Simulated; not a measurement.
# BrSmIn2O4, PBE: a self-consistent calculation at fixed positions

Program: an electronic-structure code (development build), plane waves with its own PAW datasets. The cell is a known structure type with other elements put in, then strained and with its atoms displaced. It was generated, and needn't be a real material.

## Input

Lengths are in Å, energies in eV and positions fractional. Keys for the starting density, mixing and convergence are left out.

```yaml
crystal:
  lattice:
    - [3.706336, -0.023523, -0.001063]
    - [-0.023523, 3.928444, 0.017496]
    - [-0.0025, 0.041158, 8.753115]
  atoms:
    - { symbol: Br, position: [0.004419, 0.982077, 0.48135] }
    - { symbol: Sm, position: [0.997933, 0.008684, 0.031541] }
    - { symbol: In, position: [0.489746, 0.495209, 0.701468] }
    - { symbol: In, position: [0.461425, 0.40895, 0.245103] }
    - { symbol: O, position: [0.475436, 0.017312, 0.872429] }
    - { symbol: O, position: [0.943821, 0.498253, 0.821928] }
    - { symbol: O, position: [0.433929, 0.979306, 0.161808] }
    - { symbol: O, position: [0.972327, 0.546855, 0.17901] }
kpoints:
  mp_grid: { grid: [5, 5, 2], shift: [0.5, 0.0, 0.5] }
magnetization:
  spin_polarized: false
scf:
  occupations: { method: fermi_dirac }
  lower_state_search: "off"
hamiltonian:
  pseudopotentials: { kind: paw }
  xc: pbe
basis:
  ecutwfc: 420
```

## Result

- Free energy: -24489.6793 eV per cell, -3061.2099 eV per atom (its zero depends on the PAW datasets)
- Energy extrapolated to zero smearing: -24489.3354 eV per cell
- Valence electrons: 73
- k-points at the start of the run: 25
- Spin: not polarised

Electrons near each atom are the smooth valence density's integral over a sphere (radii in Å: Br 1.40, Sm 1.40, In 1.40, O 0.95). The spheres may overlap, only waves up to 11 Å⁻¹ are summed, and the values aren't ionic charges.

| Atom | Electrons |
|---|---|
| Br 1 | 6.02 |
| Sm 2 | 14.07 |
| In 3 | 11.38 |
| In 4 | 12.06 |
| O 5 | 5.57 |
| O 6 | 5.60 |
| O 7 | 5.90 |
| O 8 | 5.79 |

Long-wave Fourier components of the smooth valence density, as its integral over the cell times exp(-iG·r), in electrons:

| h k l | d, Å | Re | Im |
|---|---|---|---|
| 0 0 1 | 8.753 | 17.0 | -4.84 |
| 0 0 2 | 4.376 | -11.6 | -8.76 |
| 0 1 0 | 3.928 | -1.50 | -3.75 |
| 1 0 0 | 3.706 | -2.74 | -2.83 |
| 0 1 1 | 3.596 | 8.24 | -4.72 |
| 0 1 -1 | 3.572 | 12.5 | 3.73 |
| 1 0 -1 | 3.413 | 9.97 | 1.94 |
| 1 0 1 | 3.412 | 3.29 | -2.16 |
| 0 1 2 | 2.937 | 27.4 | 5.23 |
| 0 0 3 | 2.918 | -6.86 | -0.15 |
| 0 1 -2 | 2.910 | 24.4 | 0.71 |
| 1 0 -2 | 2.829 | 21.2 | 0.48 |
| 1 0 2 | 2.828 | 17.6 | 2.60 |
| 1 -1 0 | 2.712 | 7.53 | -7.39 |

This state isn't known to be the ground state.
